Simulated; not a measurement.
# Sn4S4, r2SCAN: a self-consistent calculation at fixed positions

Program: an electronic-structure code (development build), plane waves with its own PAW datasets. The cell is a known structure type with other elements put in, then strained and with its atoms displaced. It was generated, and needn't be a real material.

## Input

Lengths are in Å, energies in eV and positions fractional. Keys for the starting density, mixing and convergence are left out.

```yaml
crystal:
  lattice:
    - [4.535807, 0.002593, -0.00273]
    - [2.263988, -6.836642, 0.027406]
    - [0.004039, 0.028194, -6.634856]
  atoms:
    - { symbol: Sn, position: [0.383034, 0.209827, 0.419086] }
    - { symbol: Sn, position: [0.623342, 0.824454, 0.913008] }
    - { symbol: Sn, position: [0.606745, 0.801189, 0.592385] }
    - { symbol: Sn, position: [0.332788, 0.220435, 0.036166] }
    - { symbol: S, position: [0.072693, 0.882331, 0.277474] }
    - { symbol: S, position: [0.922111, 0.106094, 0.729168] }
    - { symbol: S, position: [0.233356, 0.562205, 0.742123] }
    - { symbol: S, position: [0.778424, 0.419078, 0.236378] }
kpoints:
  mp_grid: { grid: [4, 3, 3], shift: [0.5, 0.5, 0.0] }
magnetization:
  spin_polarized: false
scf:
  occupations: { method: fermi_dirac, width: 0.0495 }
  lower_state_search: "off"
hamiltonian:
  pseudopotentials: { kind: paw }
  xc: r2scan
basis:
  ecutwfc: 500
```

## Result

- Free energy: -27772.5601 eV per cell, -3471.5700 eV per atom (its zero depends on the PAW datasets)
- Energy extrapolated to zero smearing: -27772.5547 eV per cell
- Valence electrons: 80
- k-points at the start of the run: 18
- Spin: not polarised

Electrons near each atom are the smooth valence density's integral over a sphere (radii in Å: Sn 1.40, S 1.32). The spheres may overlap, only waves up to 11 Å⁻¹ are summed, and the values aren't ionic charges.

| Atom | Electrons |
|---|---|
| Sn 1 | 12.07 |
| Sn 2 | 12.46 |
| Sn 3 | 12.43 |
| Sn 4 | 12.11 |
| S 5 | 5.04 |
| S 6 | 5.12 |
| S 7 | 5.10 |
| S 8 | 5.12 |

Long-wave Fourier components of the smooth valence density, as the integral over the cell of the density times exp(-iG·r), in electrons:

| h k l | d, Å | Re | Im |
|---|---|---|---|
| 0 1 0 | 6.838 | 13.3 | -1.57 |
| 0 0 1 | 6.635 | 0.09 | 4.28 |
| 0 1 -1 | 4.782 | 16.1 | -4.61 |
| 0 1 1 | 4.742 | -16.5 | 0.70 |
| 1 0 0 | 4.307 | -19.7 | -2.12 |
| 1 1 0 | 4.304 | -26.2 | 0.56 |
| 1 0 1 | 3.619 | -6.79 | -4.54 |
| 1 1 -1 | 3.613 | -6.30 | 2.80 |
| 1 1 1 | 3.608 | -1.13 | -3.48 |
| 1 0 -1 | 3.606 | 8.77 | 2.19 |
| 0 2 0 | 3.419 | -23.6 | 5.47 |
| 0 0 2 | 3.317 | 7.83 | 2.75 |
| 1 -1 0 | 3.217 | 14.8 | 3.34 |
| 1 2 0 | 3.213 | 4.34 | -0.25 |

This state isn't known to be the ground state.
